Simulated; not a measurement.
# Zr2S2Ge2, HSE06: a self-consistent calculation at fixed positions

Program: an electronic-structure code (development build), plane waves with its own PAW datasets. The cell is strained, with displaced atoms. It was generated, and needn't be a real material.

## Input

Lengths are in Å, energies in eV and positions fractional. Keys for the starting density, mixing and convergence are left out.

```yaml
crystal:
  lattice:
    - [3.466985, -0.072277, -0.026885]
    - [-0.072277, 3.638217, 0.018582]
    - [-0.059458, 0.041095, 8.021416]
  atoms:
    - { symbol: Zr, position: [0.034017, 0.462308, 0.26454] }
    - { symbol: Zr, position: [0.50873, 0.985219, 0.717216] }
    - { symbol: S, position: [0.945807, 0.514084, 0.648269] }
    - { symbol: S, position: [0.510529, 0.085823, 0.379165] }
    - { symbol: Ge, position: [0.000292, 0.951991, 0.978838] }
    - { symbol: Ge, position: [0.474758, 0.522549, 0.992608] }
kpoints:
  mp_grid: { grid: [3, 3, 1], shift: [0, 0, 0] }
magnetization:
  spin_polarized: false
scf:
  occupations: { method: fermi_dirac }
hamiltonian:
  pseudopotentials: { kind: paw }
  xc: hse06
basis:
  ecutwfc: 420
```

## Result

The hybrid ran on the mesh above. Its free energy and density were then corrected to a 5×5×3 mesh, by adding the change that a PBE run showed between the two meshes.

- Free energy: -18774.6555 eV per cell, -3129.1092 eV per atom (its zero depends on the PAW datasets)
- Valence electrons: 64
- k-points at the start of the run: 5
- Spin: not polarised

Electrons near each atom are the smooth valence density's integral over a sphere (radii in Å: Zr 1.40, S 1.32, Ge 1.40). The spheres may overlap, only waves up to 11 Å⁻¹ are summed, and the values aren't ionic charges.

| Atom | Electrons |
|---|---|
| Zr 1 | 10.14 |
| Zr 2 | 10.24 |
| S 3 | 5.64 |
| S 4 | 5.64 |
| Ge 5 | 13.45 |
| Ge 6 | 13.45 |

Long-wave Fourier components of the smooth valence density, as its integral over the cell times exp(-iG·r), in electrons:

| h k l | d, Å | Re | Im |
|---|---|---|---|
| 0 0 1 | 8.020 | 16.0 | 2.79 |
| 0 0 2 | 4.010 | 6.15 | 2.41 |
| 0 1 0 | 3.636 | -0.65 | 2.17 |
| 1 0 0 | 3.465 | -0.23 | -1.42 |
| 0 1 1 | 3.324 | -5.27 | 14.8 |
| 0 1 -1 | 3.299 | 2.74 | -3.75 |
| 1 0 -1 | 3.198 | 3.55 | 4.88 |
| 1 0 1 | 3.163 | -1.06 | -9.43 |
| 0 1 2 | 2.707 | 1.31 | 7.13 |
| 0 1 -2 | 2.681 | -0.67 | 2.03 |
| 0 0 3 | 2.674 | 24.7 | 4.57 |
| 1 0 -2 | 2.641 | -2.05 | -1.25 |
| 1 0 2 | 2.603 | -0.04 | -0.36 |
| 1 -1 0 | 2.561 | 4.35 | 1.10 |

This state isn't known to be the ground state.
